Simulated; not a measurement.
# Al4Ni2Y2, PBE: a self-consistent calculation at fixed positions

Program: an electronic-structure code (development build), plane waves with its own PAW datasets. The cell is a known structure type with other elements put in, then strained and with its atoms displaced. It was generated, and needn't be a real material.

## Input

Lengths are in Å, energies in eV and positions fractional. Keys for the starting density, mixing and convergence are left out.

```yaml
crystal:
  lattice:
    - [4.232173, -0.019103, 0.012685]
    - [2.139323, -4.811962, -0.048199]
    - [-0.020328, -0.071854, -6.3361]
  atoms:
    - { symbol: Al, position: [0.434272, 0.203985, 0.925748] }
    - { symbol: Al, position: [0.603192, 0.715511, 0.419964] }
    - { symbol: Al, position: [0.629708, 0.714526, 0.076511] }
    - { symbol: Al, position: [0.300349, 0.287661, 0.579967] }
    - { symbol: Ni, position: [0.713281, 0.394984, 0.724745] }
    - { symbol: Ni, position: [0.2538, 0.623849, 0.279838] }
    - { symbol: "Y", position: [0.178092, 0.817776, 0.763334] }
    - { symbol: "Y", position: [0.935277, 0.122479, 0.277917] }
kpoints:
  mp_grid: { grid: [5, 4, 3], shift: [0.0, 0.0, 0.5] }
magnetization:
  spin_polarized: false
scf:
  occupations: { method: fermi_dirac }
  lower_state_search: "off"
hamiltonian:
  pseudopotentials: { kind: paw }
  xc: pbe
basis:
  ecutwfc: 420
```

## Result

- Free energy: -21526.5539 eV per cell, -2690.8192 eV per atom (its zero depends on the PAW datasets)
- Energy extrapolated to zero smearing: -21526.4806 eV per cell
- Valence electrons: 70
- k-points at the start of the run: 31
- Spin: not polarised

Electrons near each atom are the smooth valence density's integral over a sphere (radii in Å: Al 1.40, Ni 1.38, Y 1.40). The spheres may overlap, only waves up to 11 Å⁻¹ are summed, and the values aren't ionic charges.

| Atom | Electrons |
|---|---|
| Al 1 | 2.52 |
| Al 2 | 3.11 |
| Al 3 | 2.62 |
| Al 4 | 2.65 |
| Ni 5 | 18.09 |
| Ni 6 | 18.20 |
| Y 7 | 9.21 |
| Y 8 | 9.16 |

Long-wave Fourier components of the smooth valence density, as its integral over the cell times exp(-iG·r), in electrons:

| h k l | d, Å | Re | Im |
|---|---|---|---|
| 0 0 1 | 6.335 | -6.57 | 0.18 |
| 0 1 0 | 4.801 | -15.7 | 3.23 |
| 1 1 0 | 3.886 | 33.1 | -1.86 |
| 0 1 1 | 3.869 | 14.8 | -2.12 |
| 1 0 0 | 3.859 | 2.11 | -3.94 |
| 0 1 -1 | 3.785 | -7.12 | 3.80 |
| 1 0 -1 | 3.318 | 18.7 | 5.67 |
| 1 1 1 | 3.317 | 11.1 | 1.30 |
| 1 1 -1 | 3.308 | -19.4 | -0.92 |
| 1 0 1 | 3.274 | -19.7 | -5.40 |
| 0 0 2 | 3.167 | -35.8 | 3.66 |
| 0 1 2 | 2.672 | 7.78 | -0.67 |
| 0 1 -2 | 2.617 | 18.4 | -3.31 |
| 1 2 0 | 2.565 | -20.9 | 0.68 |

This state isn't known to be the ground state.
